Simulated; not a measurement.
# Br6Ce2, PBE: a self-consistent calculation at fixed positions

Program: an electronic-structure code (development build), plane waves with its own PAW datasets. The cell is a known structure type with other elements put in, then strained and with its atoms displaced. It was generated, and needn't be a real material.

## Input

Lengths are in Å, energies in eV and positions fractional. Keys for the starting density, mixing and convergence are left out.

```yaml
crystal:
  lattice:
    - [3.961939, 6.723399, 0.022943]
    - [-4.007864, 6.749914, -0.049891]
    - [0.040589, -0.008671, 4.401662]
  atoms:
    - { symbol: Br, position: [0.283164, 0.070455, 0.263143] }
    - { symbol: Br, position: [0.925984, 0.392183, 0.745985] }
    - { symbol: Br, position: [0.618551, 0.309342, 0.274928] }
    - { symbol: Br, position: [0.692026, 0.925484, 0.720755] }
    - { symbol: Br, position: [0.084292, 0.615174, 0.242417] }
    - { symbol: Br, position: [0.370847, 0.712016, 0.712546] }
    - { symbol: Ce, position: [0.647569, 0.685534, 0.273818] }
    - { symbol: Ce, position: [0.327352, 0.313727, 0.759389] }
kpoints:
  mp_grid: { grid: [3, 3, 4], shift: [0.5, 0.0, 0.0] }
magnetization:
  spin_polarized: false
scf:
  occupations: { method: fermi_dirac }
  lower_state_search: "off"
hamiltonian:
  pseudopotentials: { kind: paw }
  xc: pbe
basis:
  ecutwfc: 420
```

## Result

- Free energy: -29864.4669 eV per cell, -3733.0584 eV per atom (its zero depends on the PAW datasets)
- Energy extrapolated to zero smearing: -29864.1275 eV per cell
- Valence electrons: 66
- k-points at the start of the run: 19
- Spin: not polarised

Electrons near each atom are the smooth valence density's integral over a sphere (radii in Å: Br 1.40, Ce 1.40). The spheres may overlap, only waves up to 11 Å⁻¹ are summed, and the values aren't ionic charges.

| Atom | Electrons |
|---|---|
| Br 1 | 6.14 |
| Br 2 | 6.14 |
| Br 3 | 6.11 |
| Br 4 | 6.15 |
| Br 5 | 6.11 |
| Br 6 | 6.14 |
| Ce 7 | 9.25 |
| Ce 8 | 9.23 |

Long-wave Fourier components of the smooth valence density, as its integral over the cell times exp(-iG·r), in electrons:

| h k l | d, Å | Re | Im |
|---|---|---|---|
| 0 1 0 | 6.879 | -9.49 | 0.57 |
| 1 0 0 | 6.839 | -11.5 | -1.68 |
| 1 1 0 | 6.737 | -12.5 | -1.71 |
| 0 0 1 | 4.401 | -3.64 | -0.07 |
| 1 -1 0 | 3.984 | 2.24 | 0.83 |
| 1 2 0 | 3.924 | 3.85 | 0.29 |
| 2 1 0 | 3.901 | 1.63 | 1.33 |
| 0 1 -1 | 3.738 | -5.83 | -1.85 |
| 1 0 1 | 3.724 | 6.36 | -0.75 |
| 1 1 -1 | 3.691 | 4.27 | 3.24 |
| 1 0 -1 | 3.678 | -2.44 | -1.87 |
| 1 1 1 | 3.678 | -5.04 | -0.59 |
| 0 1 1 | 3.678 | 5.05 | -1.19 |
| 0 2 0 | 3.439 | -7.88 | 0.80 |

This state isn't known to be the ground state.
